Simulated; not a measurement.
# LuFe2O3, PBEsol +U: a self-consistent calculation at fixed positions

Program: an electronic-structure code (development build), plane waves with its own PAW datasets. The cell is a crystal's, with a point defect. It was generated, and needn't be a real material.

## Input

Lengths are in Å, energies in eV and positions fractional. Keys for the starting density, mixing and convergence are left out.

```yaml
crystal:
  lattice:
    - [3.409821, -0.015716, -0.023405]
    - [-1.718522, 2.988469, 0.033919]
    - [-0.048248, -1.92424, 8.415402]
  atoms:
    - { symbol: Lu, position: [0.988313, 0.992065, 0.992141] }
    - { symbol: Fe, position: [0.164139, 0.419354, 0.644237], spin: 4.0 }
    - { symbol: Fe, position: [0.788835, 0.579612, 0.352941], spin: 4.0 }
    - { symbol: O, position: [0.153243, 0.258814, 0.385817] }
    - { symbol: O, position: [0.88853, 0.75396, 0.619852] }
    - { symbol: O, position: [0.28407, 0.583674, 0.891485] }
kpoints:
  mp_grid: { grid: [6, 6, 2], shift: [0.0, 0.5, 0.5] }
magnetization:
  spin_polarized: true
scf:
  occupations: { method: methfessel_paxton, width: 0.1447 }
hamiltonian:
  pseudopotentials: { kind: paw }
  xc: pbesol
  hubbard:
    projectors: all-electron-ortho-atomic
    sites: [{ species: Fe, l: d, u_eff: 1.95 }]
    double_counting: amf
basis:
  ecutwfc: 420
```

## Result

- Free energy: -25192.6034 eV per cell, -4198.7672 eV per atom (its zero depends on the PAW datasets)
- Energy extrapolated to zero smearing: -25192.6040 eV per cell
- Valence electrons: 75
- k-points at the start of the run: 36
- Spin: collinear
- Total spin moment of the cell: about 7.0 μB

Electrons near each atom are the smooth valence density's integral over a sphere (radii in Å: Lu 1.40, Fe 1.40, O 0.95). The spheres may overlap, only waves up to 11 Å⁻¹ are summed, and the values aren't ionic charges. The spin moments are the program's own, from other spheres that don't overlap.

| Atom | Electrons | Spin moment, μB |
|---|---|---|
| Lu 1 | 23.04 | -0.04 |
| Fe 2 | 15.84 | 2.97 |
| Fe 3 | 15.54 | 2.97 |
| O 4 | 5.65 | 0.15 |
| O 5 | 5.69 | 0.21 |
| O 6 | 5.75 | 0.00 |

Long-wave Fourier components of the smooth valence density, as its integral over the cell times exp(-iG·r), in electrons:

| h k l | d, Å | Re | Im |
|---|---|---|---|
| 0 0 1 | 8.429 | 0.84 | 4.76 |
| 0 0 2 | 4.215 | 15.3 | 6.81 |
| 1 -1 0 | 2.957 | 24.6 | 4.49 |
| 0 1 -1 | 2.955 | 24.9 | 3.96 |
| 1 0 0 | 2.927 | 30.3 | -2.47 |
| 0 1 0 | 2.910 | -6.73 | 3.03 |
| 1 -1 1 | 2.880 | -6.44 | 0.75 |
| 1 0 -1 | 2.874 | -7.95 | -5.35 |
| 0 0 3 | 2.810 | 39.5 | 6.61 |
| 1 -1 -1 | 2.709 | 24.6 | 6.08 |
| 0 1 -2 | 2.680 | 23.8 | 2.93 |
| 1 0 1 | 2.667 | 20.1 | 1.15 |
| 0 1 1 | 2.584 | 25.2 | 1.53 |
| 1 0 -2 | 2.552 | 22.4 | 2.15 |

This state isn't known to be the ground state.
